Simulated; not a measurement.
# Pd8Ga4, PBEsol: a self-consistent calculation at fixed positions

Program: an electronic-structure code (development build), plane waves with its own PAW datasets. The cell matches entry 1522865 of the Crystallography Open Database, at 1.024 times its volume per atom.

## Input

Lengths are in Å, energies in eV and positions fractional. Keys for the starting density, mixing and convergence are left out.

```yaml
crystal:
  lattice:
    - [5.53599087, 0.0, 0.0]
    - [0.0, 4.09580683, 0.0]
    - [0.0, 0.0, 7.87515614]
  atoms:
    - { symbol: Pd, position: [0.04, 0.25, 0.21] }
    - { symbol: Pd, position: [0.46, 0.75, 0.71] }
    - { symbol: Pd, position: [0.54, 0.25, 0.29] }
    - { symbol: Pd, position: [0.96, 0.75, 0.79] }
    - { symbol: Pd, position: [0.17, 0.25, 0.57] }
    - { symbol: Pd, position: [0.33, 0.75, 0.07] }
    - { symbol: Pd, position: [0.67, 0.25, 0.93] }
    - { symbol: Pd, position: [0.83, 0.75, 0.43] }
    - { symbol: Ga, position: [0.71, 0.25, 0.61] }
    - { symbol: Ga, position: [0.79, 0.75, 0.11] }
    - { symbol: Ga, position: [0.21, 0.25, 0.89] }
    - { symbol: Ga, position: [0.29, 0.75, 0.39] }
kpoints:
  mp_grid: { grid: [3, 5, 3], shift: [0.5, 0.0, 0.5] }
magnetization:
  spin_polarized: false
scf:
  occupations: { method: fermi_dirac }
  lower_state_search: "off"
hamiltonian:
  pseudopotentials: { kind: paw }
  xc: pbesol
basis:
  ecutwfc: 420
```

## Result

- Free energy: -70233.8779 eV per cell, -5852.8232 eV per atom (its zero depends on the PAW datasets)
- Energy extrapolated to zero smearing: -70233.7847 eV per cell
- Valence electrons: 196
- k-points at the start of the run: 12
- Spin: not polarised

Electrons near each atom are the smooth valence density's integral over a sphere (radii in Å: Pd 1.40, Ga 1.40). The spheres may overlap, only waves up to 11 Å⁻¹ are summed, and the values aren't ionic charges.

| Atom | Electrons |
|---|---|
| Pd 1 | 17.36 |
| Pd 2 | 17.36 |
| Pd 3 | 17.36 |
| Pd 4 | 17.36 |
| Pd 5 | 17.43 |
| Pd 6 | 17.43 |
| Pd 7 | 17.43 |
| Pd 8 | 17.43 |
| Ga 9 | 12.24 |
| Ga 10 | 12.24 |
| Ga 11 | 12.24 |
| Ga 12 | 12.24 |

Long-wave Fourier components of the smooth valence density, as its integral over the cell times exp(-iG·r), in electrons:

| h k l | d, Å | Re | Im |
|---|---|---|---|
| 1 0 1 | 4.529 | -3.21 | 0.00 |
| 1 0 -1 | 4.529 | -3.21 | 0.00 |
| 0 0 2 | 3.938 | -5.51 | 0.00 |
| 0 1 1 | 3.634 | -3.45 | 0.00 |
| 0 1 -1 | 3.634 | 3.45 | 0.00 |
| 1 0 2 | 3.209 | -3.27 | 0.00 |
| 1 0 -2 | 3.209 | 3.27 | 0.00 |
| 1 1 1 | 3.038 | 7.13 | 0.00 |
| 1 1 -1 | 3.038 | 7.13 | 0.00 |
| 1 -1 1 | 3.038 | -7.13 | 0.00 |
| 1 -1 -1 | 3.038 | -7.13 | 0.00 |
| 2 0 0 | 2.768 | -15.5 | 0.00 |
| 2 0 1 | 2.611 | 5.92 | 0.00 |
| 2 0 -1 | 2.611 | -5.92 | 0.00 |

This state isn't known to be the ground state.
